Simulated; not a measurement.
# Gd2W6Ge3, PBE: a self-consistent calculation at fixed positions

Program: an electronic-structure code (development build), plane waves with its own PAW datasets. The cell is disordered. It was generated, and needn't be a real material.

## Input

Lengths are in Å, energies in eV and positions fractional. Keys for the starting density, mixing and convergence are left out.

```yaml
crystal:
  lattice:
    - [5.649516, 0.532215, 1.238089]
    - [0.428479, 6.200327, -1.268751]
    - [-0.379257, -0.05445, 6.421807]
  atoms:
    - { symbol: Gd, position: [0.421069, 0.441239, 0.820446] }
    - { symbol: Gd, position: [0.076838, 0.790758, 0.1923] }
    - { symbol: W, position: [0.079295, 0.273135, 0.264592] }
    - { symbol: W, position: [0.555914, 0.0968, 0.0367] }
    - { symbol: W, position: [0.448725, 0.498497, 0.362366] }
    - { symbol: Ge, position: [0.984921, 0.609195, 0.776061] }
    - { symbol: Ge, position: [0.921799, 0.260116, 0.679328] }
    - { symbol: Ge, position: [0.792478, 0.485267, 0.057441] }
    - { symbol: W, position: [0.656381, 0.106525, 0.433049] }
    - { symbol: W, position: [0.160907, 0.953919, 0.779665] }
    - { symbol: W, position: [0.638826, 0.784861, 0.653637] }
kpoints:
  mp_grid: { grid: [3, 3, 3], shift: [0.0, 0.0, 0.0] }
magnetization:
  spin_polarized: false
scf:
  occupations: { method: fermi_dirac }
  lower_state_search: "off"
hamiltonian:
  pseudopotentials: { kind: paw }
  xc: pbe
basis:
  ecutwfc: 420
```

## Result

- Free energy: -93834.2504 eV per cell, -8530.3864 eV per atom (its zero depends on the PAW datasets)
- Energy extrapolated to zero smearing: -93833.4582 eV per cell
- Valence electrons: 162
- k-points at the start of the run: 14
- Spin: not polarised

Electrons near each atom are the smooth valence density's integral over a sphere (radii in Å: Gd 1.40, W 1.40, Ge 1.40). The spheres may overlap, only waves up to 11 Å⁻¹ are summed, and the values aren't ionic charges.

| Atom | Electrons |
|---|---|
| Gd 1 | 16.14 |
| Gd 2 | 16.01 |
| W 3 | 12.19 |
| W 4 | 12.23 |
| W 5 | 12.33 |
| Ge 6 | 13.63 |
| Ge 7 | 13.50 |
| Ge 8 | 13.36 |
| W 9 | 12.43 |
| W 10 | 12.24 |
| W 11 | 12.46 |

Long-wave Fourier components of the smooth valence density, as its integral over the cell times exp(-iG·r), in electrons:

| h k l | d, Å | Re | Im |
|---|---|---|---|
| 0 0 1 | 6.180 | 7.97 | 11.9 |
| 0 1 0 | 6.128 | -14.2 | -7.36 |
| 1 0 0 | 5.673 | 7.24 | 8.18 |
| 0 1 -1 | 4.971 | -1.95 | 8.45 |
| 1 0 1 | 4.624 | 2.64 | -4.86 |
| 1 1 0 | 4.516 | 8.45 | 7.46 |
| 0 1 1 | 3.918 | -12.6 | -1.08 |
| 1 -1 0 | 3.882 | -5.27 | -8.92 |
| 1 0 -1 | 3.842 | 8.00 | -4.57 |
| 1 -1 1 | 3.787 | -10.5 | -26.6 |
| 1 1 -1 | 3.692 | -12.6 | 6.25 |
| 1 1 1 | 3.602 | 5.09 | -3.23 |
| 0 0 2 | 3.090 | -29.7 | -3.11 |
| 0 2 0 | 3.064 | 4.52 | 1.25 |

This state isn't known to be the ground state.
